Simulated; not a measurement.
# Ge4Au4, RPBE: a self-consistent calculation at fixed positions

Program: an electronic-structure code (development build), plane waves with its own PAW datasets. The cell is a known structure type with other elements put in, then strained and with its atoms displaced. It was generated, and needn't be a real material.

## Input

Lengths are in Å, energies in eV and positions fractional. Keys for the starting density, mixing and convergence are left out.

```yaml
crystal:
  lattice:
    - [5.929959, 0.096202, -0.042092]
    - [0.05885, 3.61787, 0.001988]
    - [-0.040825, 0.003152, 5.784797]
  atoms:
    - { symbol: Ge, position: [0.57937, 0.245566, 0.19668] }
    - { symbol: Ge, position: [0.900167, 0.232793, 0.68194] }
    - { symbol: Ge, position: [0.102771, 0.768978, 0.316061] }
    - { symbol: Ge, position: [0.40726, 0.752675, 0.810837] }
    - { symbol: Au, position: [0.176429, 0.257928, 0.013813] }
    - { symbol: Au, position: [0.311259, 0.255754, 0.512486] }
    - { symbol: Au, position: [0.673064, 0.761952, 0.502701] }
    - { symbol: Au, position: [0.82933, 0.760347, 0.985001] }
kpoints:
  mp_grid: { grid: [3, 5, 3], shift: [0.5, 0.0, 0.0] }
magnetization:
  spin_polarized: false
scf:
  occupations: { method: fermi_dirac }
  lower_state_search: "off"
hamiltonian:
  pseudopotentials: { kind: paw }
  xc: rpbe
basis:
  ecutwfc: 420
```

## Result

- Free energy: -69851.8892 eV per cell, -8731.4861 eV per atom (its zero depends on the PAW datasets)
- Energy extrapolated to zero smearing: -69851.8360 eV per cell
- Valence electrons: 132
- k-points at the start of the run: 23
- Spin: not polarised

Electrons near each atom are the smooth valence density's integral over a sphere (radii in Å: Ge 1.40, Au 1.40). The spheres may overlap, only waves up to 11 Å⁻¹ are summed, and the values aren't ionic charges.

| Atom | Electrons |
|---|---|
| Ge 1 | 13.23 |
| Ge 2 | 13.35 |
| Ge 3 | 13.33 |
| Ge 4 | 13.31 |
| Au 5 | 18.34 |
| Au 6 | 18.37 |
| Au 7 | 18.32 |
| Au 8 | 18.26 |

Long-wave Fourier components of the smooth valence density, as its integral over the cell times exp(-iG·r), in electrons:

| h k l | d, Å | Re | Im |
|---|---|---|---|
| 1 0 0 | 5.927 | 0.09 | -2.03 |
| 0 0 1 | 5.784 | -1.50 | 1.42 |
| 1 0 -1 | 4.169 | 14.3 | -0.46 |
| 1 0 1 | 4.111 | 8.50 | 0.00 |
| 0 1 0 | 3.616 | 3.61 | -0.05 |
| 1 1 0 | 3.133 | -20.3 | 2.03 |
| 0 1 1 | 3.068 | -3.04 | 0.42 |
| 0 1 -1 | 3.064 | 0.97 | 0.62 |
| 1 -1 0 | 3.043 | 22.2 | 2.72 |
| 2 0 0 | 2.964 | -13.6 | -0.34 |
| 0 0 2 | 2.892 | 18.0 | -1.48 |
| 1 1 -1 | 2.762 | -27.1 | 1.80 |
| 1 1 1 | 2.748 | 24.8 | 0.75 |
| 1 -1 -1 | 2.703 | 27.8 | -1.82 |

This state isn't known to be the ground state.
